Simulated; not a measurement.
# Na2O2C2N2, a composed functional: a self-consistent calculation at fixed positions

Program: an electronic-structure code (development build), plane waves with its own PAW datasets. The cell is strained, with displaced atoms. It was generated, and needn't be a real material.

## Input

Lengths are in Å, energies in eV and positions fractional. Keys for the starting density, mixing and convergence are left out.

```yaml
crystal:
  lattice:
    - [2.311286, -4.702156, -3.039401]
    - [0.012842, 1.861101, -3.077642]
    - [4.211256, 3.295391, -0.033564]
  atoms:
    - { symbol: Na, position: [0.251779, 0.23672, 0.517843] }
    - { symbol: Na, position: [0.745399, 0.765179, 0.508939] }
    - { symbol: O, position: [0.455967, 0.630485, 0.755261] }
    - { symbol: O, position: [0.940736, 0.112363, 0.765116] }
    - { symbol: C, position: [0.502354, 0.508713, 0.979678] }
    - { symbol: C, position: [0.983622, 0.010722, 0.988207] }
    - { symbol: "N", position: [0.033842, 0.866111, 0.232637] }
    - { symbol: "N", position: [0.538349, 0.385453, 0.215494] }
kpoints:
  mp_grid: { grid: [3, 5, 4], shift: [0.5, 0.5, 0.0] }
magnetization:
  spin_polarized: false
scf:
  occupations: { method: fermi_dirac, width: 0.0772 }
  lower_state_search: "off"
hamiltonian:
  pseudopotentials: { kind: paw }
  xc: { exchange: rpbe, correlation: lda }
basis:
  ecutwfc: 420
```

## Result

- Free energy: -5456.7024 eV per cell, -682.0878 eV per atom (its zero depends on the PAW datasets)
- Energy extrapolated to zero smearing: -5456.7024 eV per cell
- Valence electrons: 48
- k-points at the start of the run: 31
- Spin: not polarised

Electrons near each atom are the smooth valence density's integral over a sphere (radii in Å: Na 1.40, O 0.95, C 1.06, N 1.02). The spheres may overlap, only waves up to 11 Å⁻¹ are summed, and the values aren't ionic charges.

| Atom | Electrons |
|---|---|
| Na 1 | 8.32 |
| Na 2 | 8.36 |
| O 3 | 6.25 |
| O 4 | 6.25 |
| C 5 | 6.19 |
| C 6 | 6.05 |
| N 7 | 5.33 |
| N 8 | 5.44 |

Long-wave Fourier components of the smooth valence density, as its integral over the cell times exp(-iG·r), in electrons:

| h k l | d, Å | Re | Im |
|---|---|---|---|
| 1 0 0 | 5.938 | -0.49 | 1.03 |
| 0 0 1 | 4.956 | -7.35 | 3.61 |
| 1 0 -1 | 4.233 | 0.12 | 1.01 |
| 1 0 1 | 3.485 | 0.18 | 0.05 |
| 0 1 0 | 3.384 | 1.28 | 0.70 |
| 0 1 1 | 3.375 | -1.02 | 0.14 |
| 1 1 0 | 3.065 | 5.24 | -0.20 |
| 1 -1 -1 | 2.987 | 5.69 | -2.21 |
| 2 0 0 | 2.969 | 4.26 | 2.45 |
| 1 1 1 | 2.885 | 25.8 | 1.81 |
| 1 -1 0 | 2.830 | 24.5 | 2.62 |
| 2 0 -1 | 2.799 | 26.2 | 0.21 |
| 0 0 2 | 2.478 | 2.05 | -2.59 |
| 1 0 -2 | 2.464 | 0.48 | -0.95 |

This state isn't known to be the ground state.
